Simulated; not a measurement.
# Ti2Ge2Tl2, PBE0: a self-consistent calculation at fixed positions

Program: an electronic-structure code (development build), plane waves with its own PAW datasets. The cell is a known structure type with other elements put in, at an estimated volume. It was generated, and needn't be a real material.

## Input

Lengths are in Å, energies in eV and positions fractional. Keys for the starting density, mixing and convergence are left out.

```yaml
crystal:
  lattice:
    - [3.716011, 0.0, 0.0]
    - [0.0, 3.716011, 0.0]
    - [0.0, 0.0, 8.24434]
  atoms:
    - { symbol: Ti, position: [0.25, 0.25, 0.24875] }
    - { symbol: Ti, position: [0.75, 0.75, 0.75125] }
    - { symbol: Ge, position: [0.75, 0.25, 0.0] }
    - { symbol: Ge, position: [0.25, 0.75, 0.0] }
    - { symbol: Tl, position: [0.25, 0.25, 0.61556] }
    - { symbol: Tl, position: [0.75, 0.75, 0.38444] }
kpoints:
  mp_grid: { grid: [3, 3, 1], shift: [0, 0, 0] }
magnetization:
  spin_polarized: false
scf:
  occupations: { method: fermi_dirac }
hamiltonian:
  pseudopotentials: { kind: paw }
  xc: pbe0
basis:
  ecutwfc: 420
```

## Result

The hybrid ran on the mesh above. Its free energy and density were then corrected to a 5×5×3 mesh, by adding the change that a PBE run showed between the two meshes.

- Free energy: -36478.7200 eV per cell, -6079.7867 eV per atom (its zero depends on the PAW datasets)
- Valence electrons: 78
- k-points at the start of the run: 3
- Spin: not polarised

Electrons near each atom are the smooth valence density's integral over a sphere (radii in Å: Ti 1.40, Ge 1.40, Tl 1.40). The spheres may overlap, only waves up to 11 Å⁻¹ are summed, and the values aren't ionic charges.

| Atom | Electrons |
|---|---|
| Ti 1 | 10.76 |
| Ti 2 | 10.76 |
| Ge 3 | 13.16 |
| Ge 4 | 13.16 |
| Tl 5 | 11.49 |
| Tl 6 | 11.49 |

Long-wave Fourier components of the smooth valence density, as its integral over the cell times exp(-iG·r), in electrons:

| h k l | d, Å | Re | Im |
|---|---|---|---|
| 0 0 1 | 8.244 | 8.91 | 0.00 |
| 0 0 2 | 4.122 | 6.77 | 0.00 |
| 0 1 1 | 3.388 | -5.45 | 0.00 |
| 0 1 -1 | 3.388 | 5.45 | 0.00 |
| 1 0 1 | 3.388 | -5.45 | 0.00 |
| 1 0 -1 | 3.388 | 5.45 | 0.00 |
| 0 1 2 | 2.760 | -12.8 | 0.00 |
| 0 1 -2 | 2.760 | 12.8 | 0.00 |
| 1 0 2 | 2.760 | -12.8 | 0.00 |
| 1 0 -2 | 2.760 | 12.8 | 0.00 |
| 0 0 3 | 2.748 | 25.0 | 0.00 |
| 1 1 0 | 2.628 | -6.60 | 0.00 |
| 1 -1 0 | 2.628 | 6.60 | 0.00 |
| 1 1 1 | 2.503 | 25.3 | 0.00 |

This state isn't known to be the ground state.
